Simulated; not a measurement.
# K2F6RhN, PBE: a self-consistent calculation at fixed positions

Program: an electronic-structure code (development build), plane waves with its own PAW datasets. The cell is a known structure type with other elements put in, then strained and with its atoms displaced. It was generated, and needn't be a real material.

## Input

Lengths are in Å, energies in eV and positions fractional. Keys for the starting density, mixing and convergence are left out.

```yaml
crystal:
  lattice:
    - [0.041176, 4.119289, 4.132709]
    - [4.172496, 0.069266, 4.104619]
    - [4.049647, 3.96835, 0.192115]
  atoms:
    - { symbol: K, position: [0.226681, 0.254534, 0.24194] }
    - { symbol: K, position: [0.737521, 0.738197, 0.756758] }
    - { symbol: F, position: [0.739394, 0.209865, 0.266851] }
    - { symbol: F, position: [0.238105, 0.755089, 0.231456] }
    - { symbol: F, position: [0.27624, 0.763079, 0.744293] }
    - { symbol: F, position: [0.769893, 0.274701, 0.73933] }
    - { symbol: F, position: [0.218583, 0.220117, 0.781756] }
    - { symbol: F, position: [0.72904, 0.828261, 0.230583] }
    - { symbol: Rh, position: [0.966341, 0.012921, 0.988403] }
    - { symbol: "N", position: [0.519175, 0.515519, 0.494777] }
kpoints:
  mp_grid: { grid: [4, 4, 4], shift: [0.5, 0.5, 0.5] }
magnetization:
  spin_polarized: false
scf:
  occupations: { method: fermi_dirac }
  lower_state_search: "off"
hamiltonian:
  pseudopotentials: { kind: paw }
  xc: pbe
basis:
  ecutwfc: 420
```

## Result

- Free energy: -14706.4347 eV per cell, -1470.6435 eV per atom (its zero depends on the PAW datasets)
- Energy extrapolated to zero smearing: -14706.3400 eV per cell
- Valence electrons: 82
- k-points at the start of the run: 32
- Spin: not polarised

Electrons near each atom are the smooth valence density's integral over a sphere (radii in Å: K 1.40, F 0.96, Rh 1.40, N 1.02). The spheres may overlap, only waves up to 11 Å⁻¹ are summed, and the values aren't ionic charges.

| Atom | Electrons |
|---|---|
| K 1 | 7.84 |
| K 2 | 7.85 |
| F 3 | 6.69 |
| F 4 | 6.65 |
| F 5 | 6.65 |
| F 6 | 6.78 |
| F 7 | 6.74 |
| F 8 | 6.86 |
| Rh 9 | 17.73 |
| N 10 | 4.08 |

Long-wave Fourier components of the smooth valence density, as its integral over the cell times exp(-iG·r), in electrons:

| h k l | d, Å | Re | Im |
|---|---|---|---|
| 1 1 1 | 4.781 | 16.7 | 3.13 |
| 1 0 0 | 4.718 | 9.87 | 3.35 |
| 0 1 0 | 4.670 | 14.2 | -1.11 |
| 0 0 1 | 4.485 | 11.3 | 0.80 |
| 0 1 1 | 4.087 | 15.9 | -3.61 |
| 1 1 0 | 4.016 | 16.3 | -2.03 |
| 1 0 1 | 4.004 | 15.7 | 1.44 |
| 1 2 1 | 2.925 | 14.3 | 1.53 |
| 2 1 1 | 2.917 | 11.4 | 4.30 |
| 1 -1 0 | 2.892 | 11.0 | 7.63 |
| 1 1 2 | 2.829 | 11.8 | 2.68 |
| 1 0 -1 | 2.807 | 12.1 | -1.23 |
| 0 1 -1 | 2.760 | 12.5 | 2.46 |
| 0 2 1 | 2.487 | 7.28 | -2.18 |

This state isn't known to be the ground state.
